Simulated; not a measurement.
# U2Pb6, PBE +U: a self-consistent calculation at fixed positions

Program: an electronic-structure code (development build), plane waves with its own PAW datasets. The cell matches entry 1522379 of the Crystallography Open Database, at 1.025 times its volume per atom.

## Input

Lengths are in Å, energies in eV and positions fractional. Keys for the starting density, mixing and convergence are left out.

```yaml
crystal:
  lattice:
    - [9.66093959, 0.0, 0.0]
    - [0.0, 4.83046979, 0.0]
    - [0.0, 0.0, 4.83046979]
  atoms:
    - { symbol: U, position: [0.0, 0.0, 0.0], spin: 2.0 }
    - { symbol: U, position: [0.5, 0.0, 0.0], spin: 2.0 }
    - { symbol: Pb, position: [0.0, 0.5, 0.5], spin: 0.0 }
    - { symbol: Pb, position: [0.5, 0.5, 0.5], spin: 0.0 }
    - { symbol: Pb, position: [0.25, 0.0, 0.5], spin: 0.0 }
    - { symbol: Pb, position: [0.75, 0.0, 0.5], spin: 0.0 }
    - { symbol: Pb, position: [0.25, 0.5, 0.0], spin: 0.0 }
    - { symbol: Pb, position: [0.75, 0.5, 0.0], spin: 0.0 }
kpoints:
  mp_grid: { grid: [2, 4, 4], shift: [0.5, 0.5, 0.5] }
magnetization:
  spin_polarized: true
scf:
  occupations: { method: fermi_dirac }
hamiltonian:
  pseudopotentials: { kind: paw }
  xc: pbe
  hubbard:
    projectors: all-electron-ortho-atomic
    sites: [{ species: U, l: f, u_eff: 7.01 }]
basis:
  ecutwfc: 420
```

## Result

- Free energy: -99616.2455 eV per cell, -12452.0307 eV per atom (its zero depends on the PAW datasets)
- Energy extrapolated to zero smearing: -99616.1705 eV per cell
- Valence electrons: 112
- k-points at the start of the run: 16 (the crystal's symmetry wasn't imposed)
- Spin: collinear
- Total spin moment of the cell: about 6.3 μB

Electrons near each atom are the smooth valence density's integral over a sphere (radii in Å: U 1.40, Pb 1.40). The spheres may overlap, only waves up to 11 Å⁻¹ are summed, and the values aren't ionic charges. The spin moments are the program's own, from other spheres that don't overlap.

| Atom | Electrons | Spin moment, μB |
|---|---|---|
| U 1 | 10.93 | 2.95 |
| U 2 | 10.93 | 2.95 |
| Pb 3 | 12.09 | 0.00 |
| Pb 4 | 12.09 | 0.00 |
| Pb 5 | 12.09 | 0.00 |
| Pb 6 | 12.09 | 0.00 |
| Pb 7 | 12.09 | 0.01 |
| Pb 8 | 12.09 | 0.01 |

Long-wave Fourier components of the smooth valence density, as the integral over the cell of the density times exp(-iG·r), in electrons:

| h k l | d, Å | Re | Im |
|---|---|---|---|
| 2 0 0 | 4.830 | -2.47 | 0.00 |
| 0 0 1 | 4.830 | -2.47 | 0.00 |
| 0 1 0 | 4.830 | -2.47 | 0.00 |
| 2 0 1 | 3.416 | -3.65 | 0.00 |
| 2 0 -1 | 3.416 | -3.65 | 0.00 |
| 2 1 0 | 3.416 | -3.64 | 0.00 |
| 2 -1 0 | 3.416 | -3.64 | 0.00 |
| 0 1 1 | 3.416 | -3.65 | 0.00 |
| 0 1 -1 | 3.416 | -3.65 | 0.00 |
| 2 1 1 | 2.789 | 51.2 | 0.00 |
| 2 1 -1 | 2.789 | 51.2 | 0.00 |
| 2 -1 1 | 2.789 | 51.2 | 0.00 |
| 2 -1 -1 | 2.789 | 51.2 | 0.00 |
| 4 0 0 | 2.415 | 41.7 | 0.00 |

A later search on this cell and these settings reached a lower state, so the state above isn't the ground state. An open f shell has many self-consistent states, and a run often ends in a higher one.
